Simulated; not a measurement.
# Pt4Ge4Ga, PBE: a self-consistent calculation at fixed positions

Program: an electronic-structure code (development build), plane waves with its own PAW datasets. The cell is a crystal's, with a point defect. It was generated, and needn't be a real material.

## Input

Lengths are in Å, energies in eV and positions fractional. Keys for the starting density, mixing and convergence are left out.

```yaml
crystal:
  lattice:
    - [6.354571, -0.003129, 0.031673]
    - [-0.002946, 6.078492, -0.039281]
    - [0.019255, -0.025363, 3.857738]
  atoms:
    - { symbol: Pt, position: [0.188512, 0.988544, 0.23835] }
    - { symbol: Pt, position: [0.804019, 0.988124, 0.750496] }
    - { symbol: Pt, position: [0.680546, 0.498991, 0.749154] }
    - { symbol: Pt, position: [0.325547, 0.507574, 0.231826] }
    - { symbol: Ge, position: [0.59902, 0.200317, 0.250639] }
    - { symbol: Ge, position: [0.392712, 0.792241, 0.732195] }
    - { symbol: Ge, position: [0.093538, 0.296999, 0.742792] }
    - { symbol: Ge, position: [0.915491, 0.701477, 0.23423] }
    - { symbol: Ga, position: [0.592135, 0.809274, 0.275647] }
kpoints:
  mp_grid: { grid: [3, 3, 5], shift: [0.5, 0.5, 0.5] }
magnetization:
  spin_polarized: false
scf:
  occupations: { method: fermi_dirac }
  lower_state_search: "off"
hamiltonian:
  pseudopotentials: { kind: paw }
  xc: pbe
basis:
  ecutwfc: 420
```

## Result

- Free energy: -71054.0861 eV per cell, -7894.8985 eV per atom (its zero depends on the PAW datasets)
- Energy extrapolated to zero smearing: -71054.0306 eV per cell
- Valence electrons: 141
- k-points at the start of the run: 23
- Spin: not polarised

Electrons near each atom are the smooth valence density's integral over a sphere (radii in Å: Pt 1.40, Ge 1.40, Ga 1.40). The spheres may overlap, only waves up to 11 Å⁻¹ are summed, and the values aren't ionic charges.

| Atom | Electrons |
|---|---|
| Pt 1 | 17.03 |
| Pt 2 | 17.13 |
| Pt 3 | 17.05 |
| Pt 4 | 17.10 |
| Ge 5 | 13.11 |
| Ge 6 | 13.47 |
| Ge 7 | 12.81 |
| Ge 8 | 13.29 |
| Ga 9 | 13.17 |

Long-wave Fourier components of the smooth valence density, as its integral over the cell times exp(-iG·r), in electrons:

| h k l | d, Å | Re | Im |
|---|---|---|---|
| 1 0 0 | 6.354 | -11.3 | 5.84 |
| 0 1 0 | 6.078 | 3.90 | 13.9 |
| 1 -1 0 | 4.394 | 11.3 | 9.72 |
| 1 1 0 | 4.390 | 4.91 | -4.96 |
| 0 0 1 | 3.857 | 0.10 | -9.99 |
| 1 0 1 | 3.312 | -12.6 | 6.38 |
| 1 0 -1 | 3.283 | 17.3 | -9.17 |
| 0 1 -1 | 3.276 | -10.7 | 2.90 |
| 0 1 1 | 3.238 | 7.82 | -4.80 |
| 2 0 0 | 3.177 | -13.3 | -9.00 |
| 0 2 0 | 3.039 | 4.79 | 7.62 |
| 1 -1 1 | 2.923 | -20.0 | -3.06 |
| 1 1 -1 | 2.901 | -22.5 | -2.00 |
| 1 1 1 | 2.894 | 25.1 | 8.21 |

This state isn't known to be the ground state.
